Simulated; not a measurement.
# ScCuGa3, PBE: a self-consistent calculation at fixed positions

Program: an electronic-structure code (development build), plane waves with its own PAW datasets. The cell is a known structure type with other elements put in, at an estimated volume. It was generated, and needn't be a real material.

## Input

Lengths are in Å, energies in eV and positions fractional. Keys for the starting density, mixing and convergence are left out.

```yaml
crystal:
  lattice:
    - [0.0, 4.029436, 0.0]
    - [4.029436, 0.0, 0.0]
    - [2.014718, 2.014718, -5.02052]
  atoms:
    - { symbol: Sc, position: [0.1486, 0.1486, 0.7028] }
    - { symbol: Cu, position: [0.51808, 0.51808, 0.96384] }
    - { symbol: Ga, position: [0.89842, 0.39842, 0.20316] }
    - { symbol: Ga, position: [0.39842, 0.89842, 0.20316] }
    - { symbol: Ga, position: [0.7444, 0.7444, 0.5112] }
kpoints:
  mp_grid: { grid: [5, 5, 4], shift: [0.0, 0.0, 0.0] }
magnetization:
  spin_polarized: false
scf:
  occupations: { method: fermi_dirac, width: 0.0513 }
  lower_state_search: "off"
hamiltonian:
  pseudopotentials: { kind: paw }
  xc: pbe
basis:
  ecutwfc: 420
```

## Result

- Free energy: -20111.5949 eV per cell, -4022.3190 eV per atom (its zero depends on the PAW datasets)
- Energy extrapolated to zero smearing: -20111.5894 eV per cell
- Valence electrons: 69
- k-points at the start of the run: 33
- Spin: not polarised

Electrons near each atom are the smooth valence density's integral over a sphere (radii in Å: Sc 1.40, Cu 1.40, Ga 1.40). The spheres may overlap, only waves up to 11 Å⁻¹ are summed, and the values aren't ionic charges.

| Atom | Electrons |
|---|---|
| Sc 1 | 9.39 |
| Cu 2 | 18.98 |
| Ga 3 | 12.23 |
| Ga 4 | 12.23 |
| Ga 5 | 12.31 |

Long-wave Fourier components of the smooth valence density, as its integral over the cell times exp(-iG·r), in electrons:

| h k l | d, Å | Re | Im |
|---|---|---|---|
| 0 0 1 | 5.021 | 9.48 | -8.42 |
| 0 1 0 | 3.740 | -11.7 | 5.98 |
| 0 1 1 | 3.740 | -11.7 | -5.98 |
| 1 0 0 | 3.740 | -11.7 | 5.98 |
| 1 0 1 | 3.740 | -11.7 | -5.98 |
| 1 1 1 | 2.849 | 11.3 | 0.00 |
| 1 -1 0 | 2.849 | 11.3 | 0.00 |
| 0 1 2 | 2.575 | -16.9 | 5.59 |
| 0 1 -1 | 2.575 | -16.9 | -5.59 |
| 1 0 2 | 2.575 | -16.9 | 5.59 |
| 1 0 -1 | 2.575 | -16.9 | -5.59 |
| 0 0 2 | 2.510 | 2.02 | -7.36 |
| 1 1 0 | 2.478 | -1.48 | -24.0 |
| 1 1 2 | 2.478 | -1.48 | 24.0 |

This state isn't known to be the ground state.
